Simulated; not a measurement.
# PSm, a composed functional: a self-consistent calculation at fixed positions

Program: an electronic-structure code (development build), plane waves with its own PAW datasets. The cell is a known structure type with other elements put in, at an estimated volume. It was generated, and needn't be a real material.

## Input

Lengths are in Å, energies in eV and positions fractional. Keys for the starting density, mixing and convergence are left out.

```yaml
crystal:
  lattice:
    - [0.0, 2.95138401, 2.95138401]
    - [2.95138401, 0.0, 2.95138401]
    - [2.95138401, 2.95138401, 0.0]
  atoms:
    - { symbol: P, position: [0.5, 0.5, 0.5] }
    - { symbol: Sm, position: [0.0, 0.0, 0.0] }
kpoints:
  mp_grid: { grid: [3, 3, 3], shift: [0, 0, 0] }
magnetization:
  spin_polarized: false
scf:
  occupations: { method: fermi_dirac }
hamiltonian:
  pseudopotentials: { kind: paw }
  xc:
    exchange: pbe
    correlation: pbe
    exx: { coeff: 0.101, omega: 0.315 }
basis:
  ecutwfc: 420
```

## Result

The hybrid ran on the mesh above. Its free energy and density were then corrected to a 5×5×5 mesh, by adding the change that a PBE run showed between the two meshes.

- Free energy: -8998.6687 eV per cell, -4499.3344 eV per atom (its zero depends on the PAW datasets)
- Valence electrons: 21
- Spin: not polarised

Electrons near each atom are the smooth valence density's integral over a sphere (radii in Å: P 1.39, Sm 1.40). The spheres may overlap, only waves up to 11 Å⁻¹ are summed, and the values aren't ionic charges.

| Atom | Electrons |
|---|---|
| P 1 | 4.51 |
| Sm 2 | 13.63 |

Long-wave Fourier components of the smooth valence density, as its integral over the cell times exp(-iG·r), in electrons:

| h k l | d, Å | Re | Im |
|---|---|---|---|
| 0 0 1 | 3.408 | 7.30 | 0.00 |
| 0 1 0 | 3.408 | 7.30 | 0.00 |
| 1 0 0 | 3.408 | 7.33 | 0.00 |
| 1 1 1 | 3.408 | 7.30 | 0.00 |
| 0 1 1 | 2.951 | 10.3 | 0.00 |
| 1 0 1 | 2.951 | 10.3 | 0.00 |
| 1 1 0 | 2.951 | 10.3 | 0.00 |
| 0 1 -1 | 2.087 | 5.90 | 0.00 |
| 1 0 -1 | 2.087 | 5.87 | 0.00 |
| 1 1 2 | 2.087 | 5.90 | 0.00 |
| 1 2 1 | 2.087 | 5.90 | 0.00 |
| 1 -1 0 | 2.087 | 5.87 | 0.00 |
| 2 1 1 | 2.087 | 5.87 | 0.00 |
| 1 1 -1 | 1.780 | 4.11 | 0.00 |

This state isn't known to be the ground state.
